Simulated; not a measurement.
# InPrAu2, PBE: a self-consistent calculation at fixed positions

Program: an electronic-structure code (development build), plane waves with its own PAW datasets. The cell is a known structure type with other elements put in, then strained and with its atoms displaced. It was generated, and needn't be a real material.

## Input

Lengths are in Å, energies in eV and positions fractional. Keys for the starting density, mixing and convergence are left out.

```yaml
crystal:
  lattice:
    - [-0.018499, 3.527619, 3.578]
    - [3.504147, -0.020193, 3.579694]
    - [3.414248, 3.439414, 0.069706]
  atoms:
    - { symbol: In, position: [0.03889, 0.987344, 0.969427] }
    - { symbol: Pr, position: [0.49413, 0.50097, 0.535244] }
    - { symbol: Au, position: [0.174776, 0.287319, 0.233755] }
    - { symbol: Au, position: [0.739662, 0.728668, 0.779114] }
kpoints:
  mp_grid: { grid: [5, 5, 5], shift: [0.5, 0.5, 0.5] }
magnetization:
  spin_polarized: false
scf:
  occupations: { method: fermi_dirac }
  lower_state_search: "off"
hamiltonian:
  pseudopotentials: { kind: paw }
  xc: pbe
basis:
  ecutwfc: 420
```

## Result

- Free energy: -38832.7213 eV per cell, -9708.1803 eV per atom (its zero depends on the PAW datasets)
- Energy extrapolated to zero smearing: -38832.5076 eV per cell
- Valence electrons: 64
- k-points at the start of the run: 63
- Spin: not polarised

Electrons near each atom are the smooth valence density's integral over a sphere (radii in Å: In 1.40, Pr 1.40, Au 1.40). The spheres may overlap, only waves up to 11 Å⁻¹ are summed, and the values aren't ionic charges.

| Atom | Electrons |
|---|---|
| In 1 | 11.51 |
| Pr 2 | 10.54 |
| Au 3 | 17.97 |
| Au 4 | 17.92 |

Long-wave Fourier components of the smooth valence density, as its integral over the cell times exp(-iG·r), in electrons:

| h k l | d, Å | Re | Im |
|---|---|---|---|
| 0 1 0 | 4.087 | -3.85 | 1.08 |
| 1 0 0 | 4.083 | 6.85 | -1.01 |
| 1 1 1 | 4.053 | -2.93 | 0.94 |
| 0 0 1 | 3.948 | 5.61 | 3.32 |
| 1 1 0 | 3.543 | -10.6 | -7.00 |
| 1 0 1 | 3.492 | -9.01 | -7.34 |
| 0 1 1 | 3.467 | -11.5 | 3.12 |
| 2 1 1 | 2.512 | 26.6 | 5.90 |
| 1 2 1 | 2.504 | 29.5 | 2.34 |
| 1 -1 0 | 2.500 | 27.0 | 3.82 |
| 0 1 -1 | 2.463 | 28.0 | -0.02 |
| 1 0 -1 | 2.452 | 27.3 | 4.16 |
| 1 1 2 | 2.422 | 27.0 | 2.23 |
| 2 2 1 | 2.147 | 4.86 | 0.86 |

This state isn't known to be the ground state.
